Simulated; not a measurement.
# F12Br2Pd2, revPBE: a self-consistent calculation at fixed positions

Program: an electronic-structure code (development build), plane waves with its own PAW datasets. The cell is a known structure type with other elements put in, at an estimated volume. It was generated, and needn't be a real material.

## Input

Lengths are in Å, energies in eV and positions fractional. Keys for the starting density, mixing and convergence are left out.

```yaml
crystal:
  lattice:
    - [5.33949388, 0.0, 0.0]
    - [0.0, 5.74823012, 0.0]
    - [-1.70279561, 0.0, 8.45253035]
  atoms:
    - { symbol: F, position: [0.353, 0.061, 0.293] }
    - { symbol: F, position: [0.647, 0.561, 0.707] }
    - { symbol: F, position: [0.807, 0.902, 0.424] }
    - { symbol: F, position: [0.193, 0.402, 0.576] }
    - { symbol: F, position: [0.724, 0.46, 0.377] }
    - { symbol: F, position: [0.276, 0.96, 0.623] }
    - { symbol: F, position: [0.291, 0.014, 0.954] }
    - { symbol: F, position: [0.709, 0.514, 0.046] }
    - { symbol: F, position: [0.182, 0.428, 0.922] }
    - { symbol: F, position: [0.818, 0.928, 0.078] }
    - { symbol: Br, position: [0.453, 0.248, 0.6721] }
    - { symbol: Br, position: [0.547, 0.748, 0.3279] }
    - { symbol: Pd, position: [0.2596, 0.25, 0.0917] }
    - { symbol: Pd, position: [0.7404, 0.75, 0.9083] }
    - { symbol: F, position: [0.228, 0.547, 0.228] }
    - { symbol: F, position: [0.772, 0.047, 0.772] }
kpoints:
  mp_grid: { grid: [4, 3, 2], shift: [0.0, 0.5, 0.5] }
magnetization:
  spin_polarized: false
scf:
  occupations: { method: fermi_dirac }
  lower_state_search: "off"
hamiltonian:
  pseudopotentials: { kind: paw }
  xc: revpbe
basis:
  ecutwfc: 420
```

## Result

- Free energy: -29232.3231 eV per cell, -1827.0202 eV per atom (its zero depends on the PAW datasets)
- Energy extrapolated to zero smearing: -29232.1045 eV per cell
- Valence electrons: 134
- k-points at the start of the run: 8
- Spin: not polarised

Electrons near each atom are the smooth valence density's integral over a sphere (radii in Å: F 0.96, Br 1.40, Pd 1.40). The spheres may overlap, only waves up to 11 Å⁻¹ are summed, and the values aren't ionic charges.

| Atom | Electrons |
|---|---|
| F 1 | 6.66 |
| F 2 | 6.66 |
| F 3 | 6.71 |
| F 4 | 6.71 |
| F 5 | 6.60 |
| F 6 | 6.60 |
| F 7 | 6.69 |
| F 8 | 6.69 |
| F 9 | 6.73 |
| F 10 | 6.73 |
| Br 11 | 6.64 |
| Br 12 | 6.64 |
| Pd 13 | 17.79 |
| Pd 14 | 17.79 |
| F 15 | 6.65 |
| F 16 | 6.65 |

Long-wave Fourier components of the smooth valence density, as its integral over the cell times exp(-iG·r), in electrons:

| h k l | d, Å | Re | Im |
|---|---|---|---|
| 0 0 1 | 8.453 | 23.9 | 0.00 |
| 1 0 0 | 5.234 | -12.5 | 0.00 |
| 1 0 -1 | 4.905 | 16.8 | 0.00 |
| 0 1 1 | 4.753 | -4.82 | 2.95 |
| 0 1 -1 | 4.753 | 4.82 | -2.95 |
| 0 0 2 | 4.226 | 9.10 | 0.00 |
| 1 0 1 | 4.102 | -8.60 | 0.00 |
| 1 1 0 | 3.870 | -38.2 | -1.64 |
| 1 -1 0 | 3.870 | 38.2 | -1.64 |
| 1 1 -1 | 3.731 | -21.6 | -0.45 |
| 1 -1 -1 | 3.731 | 21.6 | -0.45 |
| 1 0 -2 | 3.660 | 38.9 | 0.00 |
| 0 1 2 | 3.405 | -22.5 | 2.57 |
| 0 1 -2 | 3.405 | 22.5 | -2.57 |

This state isn't known to be the ground state.
